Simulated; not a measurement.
# Pt4Na2, a composed functional: a self-consistent calculation at fixed positions

Program: an electronic-structure code (development build), plane waves with its own PAW datasets. The cell is strained, with displaced atoms. It was generated, and needn't be a real material.

## Input

Lengths are in Å, energies in eV and positions fractional. Keys for the starting density, mixing and convergence are left out.

```yaml
crystal:
  lattice:
    - [0.110113, 3.632881, 3.77771]
    - [3.823375, 0.026794, 3.861029]
    - [3.885384, 3.778209, -0.035215]
  atoms:
    - { symbol: Pt, position: [0.496137, 0.514559, 0.507956] }
    - { symbol: Pt, position: [0.012196, 0.493151, 0.514289] }
    - { symbol: Pt, position: [0.503045, 0.5038, 0.993867] }
    - { symbol: Pt, position: [0.488089, 0.01957, 0.489856] }
    - { symbol: Na, position: [0.117817, 0.113874, 0.122944] }
    - { symbol: Na, position: [0.870912, 0.85801, 0.894479] }
kpoints:
  mp_grid: { grid: [4, 4, 4], shift: [0.5, 0.5, 0.0] }
magnetization:
  spin_polarized: false
scf:
  occupations: { method: fermi_dirac }
  lower_state_search: "off"
hamiltonian:
  pseudopotentials: { kind: paw }
  xc: { exchange: r2scan, correlation: pbesol }
basis:
  ecutwfc: 500
```

## Result

- Free energy: -53184.7184 eV per cell, -8864.1197 eV per atom (its zero depends on the PAW datasets)
- Energy extrapolated to zero smearing: -53184.6801 eV per cell
- Valence electrons: 90
- k-points at the start of the run: 32
- Spin: not polarised

Electrons near each atom are the smooth valence density's integral over a sphere (radii in Å: Pt 1.40, Na 1.40). The spheres may overlap, only waves up to 11 Å⁻¹ are summed, and the values aren't ionic charges.

| Atom | Electrons |
|---|---|
| Pt 1 | 17.09 |
| Pt 2 | 17.18 |
| Pt 3 | 17.07 |
| Pt 4 | 17.12 |
| Na 5 | 8.37 |
| Na 6 | 8.36 |

Long-wave Fourier components of the smooth valence density, as its integral over the cell times exp(-iG·r), in electrons:

| h k l | d, Å | Re | Im |
|---|---|---|---|
| 0 0 1 | 4.454 | -16.8 | 0.99 |
| 1 1 1 | 4.396 | 18.1 | -0.64 |
| 0 1 0 | 4.353 | -17.6 | 0.23 |
| 1 0 0 | 4.227 | -16.9 | -1.78 |
| 1 1 0 | 3.835 | -0.11 | -0.39 |
| 0 1 1 | 3.796 | 0.58 | -1.84 |
| 1 0 1 | 3.688 | 1.17 | 3.29 |
| 1 2 1 | 2.717 | -12.6 | -4.08 |
| 1 1 2 | 2.708 | -12.4 | -0.20 |
| 0 1 -1 | 2.702 | 12.4 | 5.16 |
| 1 0 -1 | 2.680 | 12.4 | 2.42 |
| 2 1 1 | 2.617 | -12.4 | -4.71 |
| 1 -1 0 | 2.586 | 12.5 | -0.26 |
| 1 1 -1 | 2.325 | 23.8 | 0.37 |

This state isn't known to be the ground state.
